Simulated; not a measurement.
# TlClLi4, r2SCAN: a self-consistent calculation at fixed positions

Program: an electronic-structure code (development build), plane waves with its own PAW datasets. The cell is a known structure type with other elements put in, at an estimated volume. It was generated, and needn't be a real material.

## Input

Lengths are in Å, energies in eV and positions fractional. Keys for the starting density, mixing and convergence are left out.

```yaml
crystal:
  lattice:
    - [0.0, 4.067129, 4.067129]
    - [4.067129, 0.0, 4.067129]
    - [4.067129, 4.067129, 0.0]
  atoms:
    - { symbol: Tl, position: [0.5, 0.5, 0.5] }
    - { symbol: Cl, position: [0.0, 0.0, 0.0] }
    - { symbol: Li, position: [0.127, 0.127, 0.127] }
    - { symbol: Li, position: [0.619, 0.127, 0.127] }
    - { symbol: Li, position: [0.127, 0.127, 0.619] }
    - { symbol: Li, position: [0.127, 0.619, 0.127] }
kpoints:
  mp_grid: { grid: [4, 4, 4], shift: [0.0, 0.0, 0.0] }
magnetization:
  spin_polarized: false
scf:
  occupations: { method: gaussian, width: 0.0196 }
  lower_state_search: "off"
hamiltonian:
  pseudopotentials: { kind: paw }
  xc: r2scan
basis:
  ecutwfc: 500
```

## Result

- Free energy: -13362.2059 eV per cell, -2227.0343 eV per atom (its zero depends on the PAW datasets)
- Energy extrapolated to zero smearing: -13362.2049 eV per cell
- Valence electrons: 32
- k-points at the start of the run: 8
- Spin: not polarised

Electrons near each atom are the smooth valence density's integral over a sphere (radii in Å: Tl 1.40, Cl 1.28, Li 1.40). The spheres may overlap, only waves up to 11 Å⁻¹ are summed, and the values aren't ionic charges.

| Atom | Electrons |
|---|---|
| Tl 1 | 11.22 |
| Cl 2 | 6.70 |
| Li 3 | 3.53 |
| Li 4 | 3.53 |
| Li 5 | 3.53 |
| Li 6 | 3.53 |

Long-wave Fourier components of the smooth valence density, as its integral over the cell times exp(-iG·r), in electrons:

| h k l | d, Å | Re | Im |
|---|---|---|---|
| 0 0 1 | 4.696 | -1.45 | -3.39 |
| 0 1 0 | 4.696 | -1.45 | -3.39 |
| 1 0 0 | 4.696 | -1.45 | -3.39 |
| 1 1 1 | 4.696 | -1.45 | 3.39 |
| 0 1 1 | 4.067 | 13.6 | 0.00 |
| 1 0 1 | 4.067 | 13.6 | 0.00 |
| 1 1 0 | 4.067 | 13.6 | 0.00 |
| 1 2 1 | 2.876 | 10.1 | 0.00 |
| 2 1 1 | 2.876 | 10.1 | 0.00 |
| 0 1 -1 | 2.876 | 10.1 | 0.00 |
| 1 0 -1 | 2.876 | 10.1 | 0.00 |
| 1 1 2 | 2.876 | 10.1 | 0.00 |
| 1 -1 0 | 2.876 | 10.1 | 0.00 |
| 0 1 2 | 2.453 | -5.07 | -2.32 |

This state isn't known to be the ground state.
